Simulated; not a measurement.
# As2Sb2K2, PBE: a self-consistent calculation at fixed positions

Program: an electronic-structure code (development build), plane waves with its own PAW datasets. The cell is a known structure type with other elements put in, then strained and with its atoms displaced. It was generated, and needn't be a real material.

## Input

Lengths are in Å, energies in eV and positions fractional. Keys for the starting density, mixing and convergence are left out.

```yaml
crystal:
  lattice:
    - [2.526456, 3.90895, 0.246052]
    - [-2.40669, 3.839803, 0.107303]
    - [0.307183, 0.451664, 9.913609]
  atoms:
    - { symbol: As, position: [0.351601, 0.354291, 0.258018] }
    - { symbol: As, position: [0.676985, 0.652562, 0.765868] }
    - { symbol: Sb, position: [0.330987, 0.337129, 0.746141] }
    - { symbol: Sb, position: [0.65969, 0.684706, 0.262972] }
    - { symbol: K, position: [0.012696, 0.991708, 0.010019] }
    - { symbol: K, position: [0.985618, 0.030621, 0.500589] }
kpoints:
  mp_grid: { grid: [4, 5, 2], shift: [0.5, 0.5, 0.0] }
magnetization:
  spin_polarized: false
scf:
  occupations: { method: fermi_dirac }
  lower_state_search: "off"
hamiltonian:
  pseudopotentials: { kind: paw }
  xc: pbe
basis:
  ecutwfc: 420
```

## Result

- Free energy: -25757.9553 eV per cell, -4292.9925 eV per atom (its zero depends on the PAW datasets)
- Energy extrapolated to zero smearing: -25757.9199 eV per cell
- Valence electrons: 78
- k-points at the start of the run: 20
- Spin: not polarised

Electrons near each atom are the smooth valence density's integral over a sphere (radii in Å: As 1.40, Sb 1.40, K 1.40). The spheres may overlap, only waves up to 11 Å⁻¹ are summed, and the values aren't ionic charges.

| Atom | Electrons |
|---|---|
| As 1 | 14.02 |
| As 2 | 13.96 |
| Sb 3 | 13.11 |
| Sb 4 | 13.15 |
| K 5 | 7.85 |
| K 6 | 7.85 |

Long-wave Fourier components of the smooth valence density, as its integral over the cell times exp(-iG·r), in electrons:

| h k l | d, Å | Re | Im |
|---|---|---|---|
| 0 0 1 | 9.871 | -0.81 | -0.49 |
| 0 0 2 | 4.936 | -35.0 | 4.23 |
| 1 0 0 | 4.201 | -11.2 | 0.87 |
| 0 1 0 | 4.106 | -11.8 | 0.12 |
| 1 0 1 | 4.009 | -0.95 | 1.92 |
| 1 1 0 | 3.861 | -7.89 | 0.65 |
| 0 1 1 | 3.791 | 0.41 | 1.08 |
| 0 1 -1 | 3.791 | 0.11 | 3.51 |
| 1 0 -1 | 3.737 | 1.93 | -1.93 |
| 1 1 1 | 3.711 | 3.52 | -2.60 |
| 1 1 -1 | 3.491 | -3.11 | 1.31 |
| 1 0 2 | 3.365 | 29.1 | -3.36 |
| 0 0 3 | 3.290 | 1.35 | -0.85 |
| 1 1 2 | 3.183 | 30.4 | -4.78 |

This state isn't known to be the ground state.
